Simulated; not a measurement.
# Pb2CoTeO6, PBE: a self-consistent calculation at fixed positions

Program: an electronic-structure code (development build), plane waves with its own PAW datasets. The cell matches entry 2002812 of the Crystallography Open Database, at 1.004 times its volume per atom.

## Input

Lengths are in Å, energies in eV and positions fractional. Keys for the starting density, mixing and convergence are left out.

```yaml
crystal:
  lattice:
    - [-2.834093, 2.834093, 4.006808]
    - [2.834093, -2.834093, 4.006808]
    - [2.834093, 2.834093, -4.006808]
  atoms:
    - { symbol: Pb, position: [0.25, 0.75, 0.5] }
    - { symbol: Pb, position: [0.75, 0.25, 0.5] }
    - { symbol: Co, position: [0.0, 0.0, 0.0] }
    - { symbol: Te, position: [0.5, 0.5, 0.0] }
    - { symbol: O, position: [0.26145, 0.26145, 0.5229] }
    - { symbol: O, position: [0.26145, 0.73855, 0.0] }
    - { symbol: O, position: [0.73855, 0.73855, 0.4771] }
    - { symbol: O, position: [0.73855, 0.26145, 0.0] }
    - { symbol: O, position: [0.2596, 0.2596, 0.0] }
    - { symbol: O, position: [0.7404, 0.7404, 0.0] }
kpoints:
  mp_grid: { grid: [4, 4, 5], shift: [0.0, 0.0, 0.5] }
magnetization:
  spin_polarized: false
scf:
  occupations: { method: fermi_dirac }
  lower_state_search: "off"
hamiltonian:
  pseudopotentials: { kind: paw }
  xc: pbe
total_charge: -2
basis:
  ecutwfc: 420
```

## Result

- Free energy: -39290.5908 eV per cell, -3929.0591 eV per atom (its zero depends on the PAW datasets)
- Energy extrapolated to zero smearing: -39290.5089 eV per cell
- Valence electrons: 99
- k-points at the start of the run: 27
- Spin: not polarised

Electrons near each atom are the smooth valence density's integral over a sphere (radii in Å: Pb 1.40, Co 1.39, Te 1.40, O 0.95). The spheres may overlap, only waves up to 11 Å⁻¹ are summed, and the values aren't ionic charges.

| Atom | Electrons |
|---|---|
| Pb 1 | 11.90 |
| Pb 2 | 11.90 |
| Co 3 | 16.87 |
| Te 4 | 15.67 |
| O 5 | 5.78 |
| O 6 | 5.78 |
| O 7 | 5.78 |
| O 8 | 5.78 |
| O 9 | 5.77 |
| O 10 | 5.77 |

Long-wave Fourier components of the smooth valence density, as its integral over the cell times exp(-iG·r), in electrons:

| h k l | d, Å | Re | Im |
|---|---|---|---|
| 0 1 0 | 4.628 | 0.43 | 0.00 |
| 0 1 -1 | 4.628 | 0.43 | 0.00 |
| 1 0 0 | 4.628 | 0.43 | 0.00 |
| 1 0 -1 | 4.628 | 0.43 | 0.00 |
| 0 0 1 | 4.008 | 17.0 | 0.00 |
| 1 -1 0 | 4.008 | 17.0 | 0.00 |
| 1 1 -1 | 4.007 | 16.9 | 0.00 |
| 1 -1 1 | 2.834 | 26.5 | 0.00 |
| 1 -1 -1 | 2.834 | 26.5 | 0.00 |
| 0 2 -1 | 2.834 | 26.5 | 0.00 |
| 1 1 0 | 2.834 | 26.5 | 0.00 |
| 1 1 -2 | 2.834 | 26.5 | 0.00 |
| 2 0 -1 | 2.834 | 26.5 | 0.00 |
| 0 1 1 | 2.417 | 4.26 | 0.00 |

This state isn't known to be the ground state.
